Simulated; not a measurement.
# Pd2H8Rb4, PBE: a self-consistent calculation at fixed positions

Program: an electronic-structure code (development build), plane waves with its own PAW datasets. The cell matches entry 1539873 of the Crystallography Open Database, at 1.009 times its volume per atom.

## Input

Lengths are in Å, energies in eV and positions fractional. Keys for the starting density, mixing and convergence are left out.

```yaml
crystal:
  lattice:
    - [5.844661, 0.0, 0.0]
    - [0.0, 5.844661, 0.0]
    - [0.0, 0.0, 8.520748]
  atoms:
    - { symbol: Pd, position: [0.0, 0.0, 0.0] }
    - { symbol: Pd, position: [0.5, 0.5, 0.5] }
    - { symbol: H, position: [0.2023, 0.2023, 0.0] }
    - { symbol: H, position: [0.2977, 0.7023, 0.5] }
    - { symbol: H, position: [0.7977, 0.7977, 0.0] }
    - { symbol: H, position: [0.7023, 0.2977, 0.5] }
    - { symbol: H, position: [0.0, 0.0, 0.1971] }
    - { symbol: H, position: [0.5, 0.5, 0.6971] }
    - { symbol: H, position: [0.5, 0.5, 0.3029] }
    - { symbol: H, position: [0.0, 0.0, 0.8029] }
    - { symbol: Rb, position: [0.0, 0.5, 0.25] }
    - { symbol: Rb, position: [0.0, 0.5, 0.75] }
    - { symbol: Rb, position: [0.5, 0.0, 0.25] }
    - { symbol: Rb, position: [0.5, 0.0, 0.75] }
kpoints:
  mp_grid: { grid: [3, 3, 2], shift: [0.0, 0.0, 0.0] }
magnetization:
  spin_polarized: false
scf:
  occupations: { method: fermi_dirac }
  lower_state_search: "off"
hamiltonian:
  pseudopotentials: { kind: paw }
  xc: pbe
basis:
  ecutwfc: 420
```

## Result

- Free energy: -27146.0250 eV per cell, -1939.0018 eV per atom (its zero depends on the PAW datasets)
- Energy extrapolated to zero smearing: -27146.0250 eV per cell
- Valence electrons: 80
- k-points at the start of the run: 6
- Spin: not polarised

Electrons near each atom are the smooth valence density's integral over a sphere (radii in Å: Pd 1.40, H 0.66, Rb 1.40). The spheres may overlap, only waves up to 11 Å⁻¹ are summed, and the values aren't ionic charges.

| Atom | Electrons |
|---|---|
| Pd 1 | 17.61 |
| Pd 2 | 17.61 |
| H 3 | 0.67 |
| H 4 | 0.67 |
| H 5 | 0.67 |
| H 6 | 0.67 |
| H 7 | 0.67 |
| H 8 | 0.67 |
| H 9 | 0.67 |
| H 10 | 0.67 |
| Rb 11 | 7.46 |
| Rb 12 | 7.46 |
| Rb 13 | 7.46 |
| Rb 14 | 7.46 |

Long-wave Fourier components of the smooth valence density, as its integral over the cell times exp(-iG·r), in electrons:

| h k l | d, Å | Re | Im |
|---|---|---|---|
| 0 1 1 | 4.820 | 32.6 | 0.00 |
| 0 1 -1 | 4.820 | 32.6 | 0.00 |
| 1 0 1 | 4.820 | 32.6 | 0.00 |
| 1 0 -1 | 4.820 | 32.6 | 0.00 |
| 0 0 2 | 4.260 | 5.90 | 0.00 |
| 1 1 0 | 4.133 | 9.28 | 0.00 |
| 1 -1 0 | 4.133 | 9.28 | 0.00 |
| 1 1 1 | 3.719 | -3.21 | 0.00 |
| 1 1 -1 | 3.719 | -3.21 | 0.00 |
| 1 -1 1 | 3.719 | 3.21 | 0.00 |
| 1 -1 -1 | 3.719 | 3.21 | 0.00 |
| 1 1 2 | 2.966 | 37.4 | 0.00 |
| 1 1 -2 | 2.966 | 37.4 | 0.00 |
| 1 -1 2 | 2.966 | 37.4 | 0.00 |

This state isn't known to be the ground state.
